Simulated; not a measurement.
# Au2Gd2, PBE: a self-consistent calculation at fixed positions

Program: an electronic-structure code (development build), plane waves with its own PAW datasets. The cell is disordered. It was generated, and needn't be a real material.

## Input

Lengths are in Å, energies in eV and positions fractional. Keys for the starting density, mixing and convergence are left out.

```yaml
crystal:
  lattice:
    - [4.384663, -0.393008, -0.398831]
    - [0.307197, 4.707769, -0.139113]
    - [-0.96155, 0.624887, 4.699224]
  atoms:
    - { symbol: Au, position: [0.216224, 0.381665, 0.121648] }
    - { symbol: Au, position: [0.79811, 0.668424, 0.242402] }
    - { symbol: Gd, position: [0.09729, 0.910846, 0.773495] }
    - { symbol: Gd, position: [0.585429, 0.406369, 0.712032] }
kpoints:
  mp_grid: { grid: [4, 4, 4], shift: [0.0, 0.5, 0.5] }
magnetization:
  spin_polarized: false
scf:
  occupations: { method: fermi_dirac }
  lower_state_search: "off"
hamiltonian:
  pseudopotentials: { kind: paw }
  xc: pbe
basis:
  ecutwfc: 420
```

## Result

- Free energy: -44950.0041 eV per cell, -11237.5010 eV per atom (its zero depends on the PAW datasets)
- Energy extrapolated to zero smearing: -44949.2021 eV per cell
- Valence electrons: 74
- k-points at the start of the run: 32
- Spin: not polarised

Electrons near each atom are the smooth valence density's integral over a sphere (radii in Å: Au 1.40, Gd 1.40). The spheres may overlap, only waves up to 11 Å⁻¹ are summed, and the values aren't ionic charges.

| Atom | Electrons |
|---|---|
| Au 1 | 18.10 |
| Au 2 | 18.02 |
| Gd 3 | 16.00 |
| Gd 4 | 16.06 |

Long-wave Fourier components of the smooth valence density, as the integral over the cell of the density times exp(-iG·r), in electrons:

| h k l | d, Å | Re | Im |
|---|---|---|---|
| 0 1 0 | 4.702 | -18.7 | 2.69 |
| 0 0 1 | 4.603 | 10.6 | 1.25 |
| 1 0 0 | 4.222 | 6.93 | -1.15 |
| 1 0 -1 | 3.704 | 1.55 | -5.25 |
| 0 1 1 | 3.438 | 1.95 | 9.82 |
| 0 1 -1 | 3.158 | -8.29 | -15.7 |
| 1 1 0 | 3.148 | -0.09 | 4.49 |
| 1 -1 0 | 3.134 | 23.4 | -18.3 |
| 1 -1 -1 | 3.005 | -13.1 | 11.3 |
| 1 1 -1 | 2.823 | -9.98 | -32.2 |
| 1 0 1 | 2.735 | 8.61 | -14.0 |
| 1 1 1 | 2.421 | -4.89 | 34.6 |
| 0 2 0 | 2.351 | 2.92 | 16.4 |
| 1 0 -2 | 2.331 | 1.77 | -11.1 |

This state isn't known to be the ground state. Spin polarisation was switched off, and a magnetic state may lie much lower.
